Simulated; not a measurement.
# Rb4Au4Te4, a composed functional: a self-consistent calculation at fixed positions

Program: an electronic-structure code (development build), plane waves with its own PAW datasets. The cell is a known structure type with other elements put in, then strained and with its atoms displaced. It was generated, and needn't be a real material.

## Input

Lengths are in Å, energies in eV and positions fractional. Keys for the starting density, mixing and convergence are left out.

```yaml
crystal:
  lattice:
    - [6.586527, 0.001045, 0.011761]
    - [0.000707, 4.439262, 0.020181]
    - [0.024329, 0.061681, 13.202909]
  atoms:
    - { symbol: Rb, position: [0.407773, 0.243161, 0.654681] }
    - { symbol: Rb, position: [0.102506, 0.770514, 0.145547] }
    - { symbol: Rb, position: [0.892084, 0.279267, 0.834321] }
    - { symbol: Rb, position: [0.632819, 0.751249, 0.343247] }
    - { symbol: Au, position: [0.934265, 0.268504, 0.530028] }
    - { symbol: Au, position: [0.590007, 0.726548, 0.028395] }
    - { symbol: Au, position: [0.424943, 0.210268, 0.947629] }
    - { symbol: Au, position: [0.044777, 0.722586, 0.479368] }
    - { symbol: Te, position: [0.196927, 0.290104, 0.386599] }
    - { symbol: Te, position: [0.328003, 0.781634, 0.89173] }
    - { symbol: Te, position: [0.703293, 0.298953, 0.133298] }
    - { symbol: Te, position: [0.807935, 0.79182, 0.62673] }
kpoints:
  mp_grid: { grid: [3, 4, 2], shift: [0.0, 0.5, 0.0] }
magnetization:
  spin_polarized: false
scf:
  occupations: { method: fermi_dirac }
  lower_state_search: "off"
hamiltonian:
  pseudopotentials: { kind: paw }
  xc: { exchange: r2scan, correlation: pbe }
basis:
  ecutwfc: 500
```

## Result

- Free energy: -93737.9541 eV per cell, -7811.4962 eV per atom (its zero depends on the PAW datasets)
- Energy extrapolated to zero smearing: -93737.9540 eV per cell
- Valence electrons: 176
- k-points at the start of the run: 12
- Spin: not polarised

Electrons near each atom are the smooth valence density's integral over a sphere (radii in Å: Rb 1.40, Au 1.40, Te 1.40). The spheres may overlap, only waves up to 11 Å⁻¹ are summed, and the values aren't ionic charges.

| Atom | Electrons |
|---|---|
| Rb 1 | 7.48 |
| Rb 2 | 7.49 |
| Rb 3 | 7.48 |
| Rb 4 | 7.48 |
| Au 5 | 18.42 |
| Au 6 | 18.16 |
| Au 7 | 18.39 |
| Au 8 | 18.45 |
| Te 9 | 14.33 |
| Te 10 | 14.78 |
| Te 11 | 14.29 |
| Te 12 | 14.37 |

Long-wave Fourier components of the smooth valence density, as the integral over the cell of the density times exp(-iG·r), in electrons:

| h k l | d, Å | Re | Im |
|---|---|---|---|
| 0 0 1 | 13.202 | -0.97 | 3.44 |
| 0 0 2 | 6.601 | 54.0 | 1.33 |
| 1 0 0 | 6.587 | 1.85 | 6.10 |
| 1 0 1 | 5.902 | -58.6 | -3.87 |
| 1 0 -1 | 5.885 | -63.1 | 1.58 |
| 1 0 2 | 4.671 | 46.7 | -10.7 |
| 1 0 -2 | 4.654 | -38.8 | 4.17 |
| 0 1 0 | 4.439 | -4.03 | 0.48 |
| 0 0 3 | 4.401 | -5.11 | 6.95 |
| 0 1 1 | 4.219 | 3.79 | 12.4 |
| 0 1 -1 | 4.196 | 5.72 | -5.00 |
| 0 1 2 | 3.700 | 1.98 | 6.19 |
| 1 1 0 | 3.682 | -10.3 | -3.42 |
| 1 -1 0 | 3.681 | -0.49 | -3.68 |

This state isn't known to be the ground state.
